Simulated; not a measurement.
# Ti4O11Ca4, r2SCAN: a self-consistent calculation at fixed positions

Program: an electronic-structure code (development build), plane waves with its own PAW datasets. The cell is a crystal's, with a point defect. It was generated, and needn't be a real material.

## Input

Lengths are in Å, energies in eV and positions fractional. Keys for the starting density, mixing and convergence are left out.

```yaml
crystal:
  lattice:
    - [3.82603768, 3.82603768, 0.0]
    - [-3.82603768, 3.82603768, 0.0]
    - [0.0, 0.0, 7.65207536]
  atoms:
    - { symbol: Ti, position: [0.0, 0.0, 0.0] }
    - { symbol: Ti, position: [0.0, 0.0, 0.5] }
    - { symbol: Ti, position: [0.5, 0.5, 0.0], spin: 1.0 }
    - { symbol: Ti, position: [0.5, 0.5, 0.5], spin: 1.0 }
    - { symbol: O, position: [0.25, 0.75, 0.0] }
    - { symbol: O, position: [0.25, 0.75, 0.5] }
    - { symbol: O, position: [0.75, 0.25, 0.0] }
    - { symbol: O, position: [0.75, 0.25, 0.5] }
    - { symbol: O, position: [0.25, 0.25, 0.0] }
    - { symbol: O, position: [0.25, 0.25, 0.5] }
    - { symbol: O, position: [0.75, 0.75, 0.0] }
    - { symbol: O, position: [0.75, 0.75, 0.5] }
    - { symbol: O, position: [0.0, 0.0, 0.25] }
    - { symbol: O, position: [0.0, 0.0, 0.75] }
    - { symbol: O, position: [0.5, 0.5, 0.25] }
    - { symbol: Ca, position: [0.5, 0.0, 0.25] }
    - { symbol: Ca, position: [0.5, 0.0, 0.75] }
    - { symbol: Ca, position: [0.0, 0.5, 0.25] }
    - { symbol: Ca, position: [0.0, 0.5, 0.75] }
kpoints:
  mp_grid: { grid: [4, 4, 3], shift: [0.5, 0.5, 0.5] }
magnetization:
  spin_polarized: true
scf:
  occupations: { method: fermi_dirac, width: 0.0108 }
hamiltonian:
  pseudopotentials: { kind: paw }
  xc: r2scan
basis:
  ecutwfc: 500
```

## Result

- Free energy: -23591.4792 eV per cell, -1241.6568 eV per atom (its zero depends on the PAW datasets)
- Energy extrapolated to zero smearing: -23591.4790 eV per cell
- Valence electrons: 154
- k-points at the start of the run: 6
- Spin: collinear
- Total spin moment of the cell: about 0.1 μB

Electrons near each atom are the smooth valence density's integral over a sphere (radii in Å: Ti 1.40, O 0.95, Ca 1.40). The spheres may overlap, only waves up to 11 Å⁻¹ are summed, and the values aren't ionic charges. The spin moments are the program's own, from other spheres that don't overlap.

| Atom | Electrons | Spin moment, μB |
|---|---|---|
| Ti 1 | 12.43 | 0.03 |
| Ti 2 | 12.43 | 0.03 |
| Ti 3 | 12.10 | 0.03 |
| Ti 4 | 12.10 | 0.03 |
| O 5 | 5.80 | 0.00 |
| O 6 | 5.80 | 0.00 |
| O 7 | 5.80 | 0.00 |
| O 8 | 5.80 | 0.00 |
| O 9 | 5.80 | 0.00 |
| O 10 | 5.80 | 0.00 |
| O 11 | 5.80 | 0.00 |
| O 12 | 5.80 | 0.00 |
| O 13 | 5.80 | 0.00 |
| O 14 | 5.80 | 0.00 |
| O 15 | 5.79 | 0.00 |
| Ca 16 | 8.34 | 0.00 |
| Ca 17 | 8.37 | 0.00 |
| Ca 18 | 8.34 | 0.00 |
| Ca 19 | 8.37 | 0.00 |

Long-wave Fourier components of the smooth valence density, as its integral over the cell times exp(-iG·r), in electrons:

| h k l | d, Å | Re | Im |
|---|---|---|---|
| 0 0 1 | 7.652 | 0.00 | -5.70 |
| 0 1 0 | 5.411 | 5.47 | 0.00 |
| 1 0 0 | 5.411 | 5.47 | 0.00 |
| 0 1 1 | 4.418 | 0.00 | 5.24 |
| 0 1 -1 | 4.418 | 0.00 | -5.24 |
| 1 0 1 | 4.418 | 0.00 | 5.24 |
| 1 0 -1 | 4.418 | 0.00 | -5.24 |
| 1 1 0 | 3.826 | 22.6 | 0.00 |
| 0 0 2 | 3.826 | 32.5 | 0.00 |
| 1 -1 0 | 3.826 | 22.6 | 0.00 |
| 1 1 1 | 3.422 | 0.00 | -4.80 |
| 1 1 -1 | 3.422 | 0.00 | 4.80 |
| 1 -1 1 | 3.422 | 0.00 | -4.80 |
| 1 -1 -1 | 3.422 | 0.00 | 4.80 |

This state isn't known to be the ground state.
